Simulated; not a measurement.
# Ba2InTaO6, PBE: a self-consistent calculation at fixed positions

Program: an electronic-structure code (development build), plane waves with its own PAW datasets. The cell is a known structure type with other elements put in, at an estimated volume. It was generated, and needn't be a real material.

## Input

Lengths are in Å, energies in eV and positions fractional. Keys for the starting density, mixing and convergence are left out.

```yaml
crystal:
  lattice:
    - [0.0, 6.028503, 0.0]
    - [6.028503, 0.0, 0.0]
    - [3.014252, 3.014252, -4.273828]
  atoms:
    - { symbol: Ba, position: [0.75, 0.25, 0.5] }
    - { symbol: Ba, position: [0.25, 0.75, 0.5] }
    - { symbol: In, position: [0.0, 0.0, 0.0] }
    - { symbol: Ta, position: [0.5, 0.5, 0.0] }
    - { symbol: O, position: [0.2641, 0.2641, 0.4718] }
    - { symbol: O, position: [0.7359, 0.7359, 0.5282] }
    - { symbol: O, position: [0.28, 0.2229, 0.0] }
    - { symbol: O, position: [0.2229, 0.72, 0.0] }
    - { symbol: O, position: [0.72, 0.7771, 0.0] }
    - { symbol: O, position: [0.7771, 0.28, 0.0] }
kpoints:
  mp_grid: { grid: [4, 4, 4], shift: [0.0, 0.0, 0.5] }
magnetization:
  spin_polarized: false
scf:
  occupations: { method: fermi_dirac }
  lower_state_search: "off"
hamiltonian:
  pseudopotentials: { kind: paw }
  xc: pbe
basis:
  ecutwfc: 420
```

## Result

- Free energy: -30845.0300 eV per cell, -3084.5030 eV per atom (its zero depends on the PAW datasets)
- Energy extrapolated to zero smearing: -30845.0300 eV per cell
- Valence electrons: 82
- k-points at the start of the run: 12
- Spin: not polarised

Electrons near each atom are the smooth valence density's integral over a sphere (radii in Å: Ba 1.40, In 1.40, Ta 1.40, O 0.95). The spheres may overlap, only waves up to 11 Å⁻¹ are summed, and the values aren't ionic charges.

| Atom | Electrons |
|---|---|
| Ba 1 | 7.35 |
| Ba 2 | 7.35 |
| In 3 | 11.58 |
| Ta 4 | 11.28 |
| O 5 | 5.67 |
| O 6 | 5.67 |
| O 7 | 5.65 |
| O 8 | 5.65 |
| O 9 | 5.65 |
| O 10 | 5.65 |

Long-wave Fourier components of the smooth valence density, as the integral over the cell of the density times exp(-iG·r), in electrons:

| h k l | d, Å | Re | Im |
|---|---|---|---|
| 0 1 0 | 4.926 | -0.55 | 0.00 |
| 0 1 1 | 4.926 | -0.55 | 0.00 |
| 1 0 0 | 4.926 | -0.55 | 0.00 |
| 1 0 1 | 4.926 | -0.55 | 0.00 |
| 0 0 1 | 4.274 | 17.8 | 0.00 |
| 1 1 1 | 4.263 | 16.9 | 0.00 |
| 1 -1 0 | 4.263 | 16.9 | 0.00 |
| 1 1 0 | 3.018 | 11.3 | 0.00 |
| 1 1 2 | 3.018 | 11.3 | 0.00 |
| 1 -1 1 | 3.018 | 11.3 | 0.00 |
| 1 -1 -1 | 3.018 | 11.3 | 0.00 |
| 0 2 1 | 3.014 | 12.9 | 0.00 |
| 2 0 1 | 3.014 | 12.9 | 0.00 |
| 0 1 2 | 2.576 | 3.30 | 0.00 |

This state isn't known to be the ground state.
